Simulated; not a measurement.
# Sr2VAs4, PBE: a self-consistent calculation at fixed positions

Program: an electronic-structure code (development build), plane waves with its own PAW datasets. The cell is a known structure type with other elements put in, at an estimated volume. It was generated, and needn't be a real material.

## Input

Lengths are in Å, energies in eV and positions fractional. Keys for the starting density, mixing and convergence are left out.

```yaml
crystal:
  lattice:
    - [0.0, 4.486907, 0.0]
    - [4.486907, 0.0, 0.0]
    - [2.243454, 2.243454, -7.36548]
  atoms:
    - { symbol: Sr, position: [0.35438, 0.35438, 0.29124] }
    - { symbol: Sr, position: [0.64562, 0.64562, 0.70876] }
    - { symbol: V, position: [0.0, 0.0, 0.0] }
    - { symbol: As, position: [0.5, 0.0, 0.0] }
    - { symbol: As, position: [0.0, 0.5, 0.0] }
    - { symbol: As, position: [0.15778, 0.15778, 0.68444] }
    - { symbol: As, position: [0.84222, 0.84222, 0.31556] }
kpoints:
  mp_grid: { grid: [4, 4, 3], shift: [0.5, 0.5, 0.0] }
magnetization:
  spin_polarized: false
scf:
  occupations: { method: cold, width: 0.0245 }
  lower_state_search: "off"
hamiltonian:
  pseudopotentials: { kind: paw }
  xc: pbe
basis:
  ecutwfc: 420
```

## Result

- Free energy: -29427.9098 eV per cell, -4203.9871 eV per atom (its zero depends on the PAW datasets)
- Energy extrapolated to zero smearing: -29427.9098 eV per cell
- Valence electrons: 93
- k-points at the start of the run: 16
- Spin: not polarised

Electrons near each atom are the smooth valence density's integral over a sphere (radii in Å: Sr 1.40, V 1.40, As 1.40). The spheres may overlap, only waves up to 11 Å⁻¹ are summed, and the values aren't ionic charges.

| Atom | Electrons |
|---|---|
| Sr 1 | 8.16 |
| Sr 2 | 8.16 |
| V 3 | 13.32 |
| As 4 | 14.42 |
| As 5 | 14.42 |
| As 6 | 14.16 |
| As 7 | 14.16 |

Long-wave Fourier components of the smooth valence density, as its integral over the cell times exp(-iG·r), in electrons:

| h k l | d, Å | Re | Im |
|---|---|---|---|
| 0 0 1 | 7.365 | 24.1 | 0.00 |
| 0 1 0 | 4.292 | 15.7 | 0.00 |
| 0 1 1 | 4.292 | 15.7 | 0.00 |
| 1 0 0 | 4.292 | 15.7 | 0.00 |
| 1 0 1 | 4.292 | 15.7 | 0.00 |
| 0 0 2 | 3.683 | 6.89 | 0.00 |
| 0 1 2 | 3.312 | -2.66 | 0.00 |
| 0 1 -1 | 3.312 | -2.66 | 0.00 |
| 1 0 2 | 3.312 | -2.66 | 0.00 |
| 1 0 -1 | 3.312 | -2.66 | 0.00 |
| 1 1 1 | 3.173 | 18.6 | 0.00 |
| 1 -1 0 | 3.173 | 18.6 | 0.00 |
| 1 1 0 | 2.914 | -21.7 | 0.00 |
| 1 -1 1 | 2.914 | -21.7 | 0.00 |

This state isn't known to be the ground state.
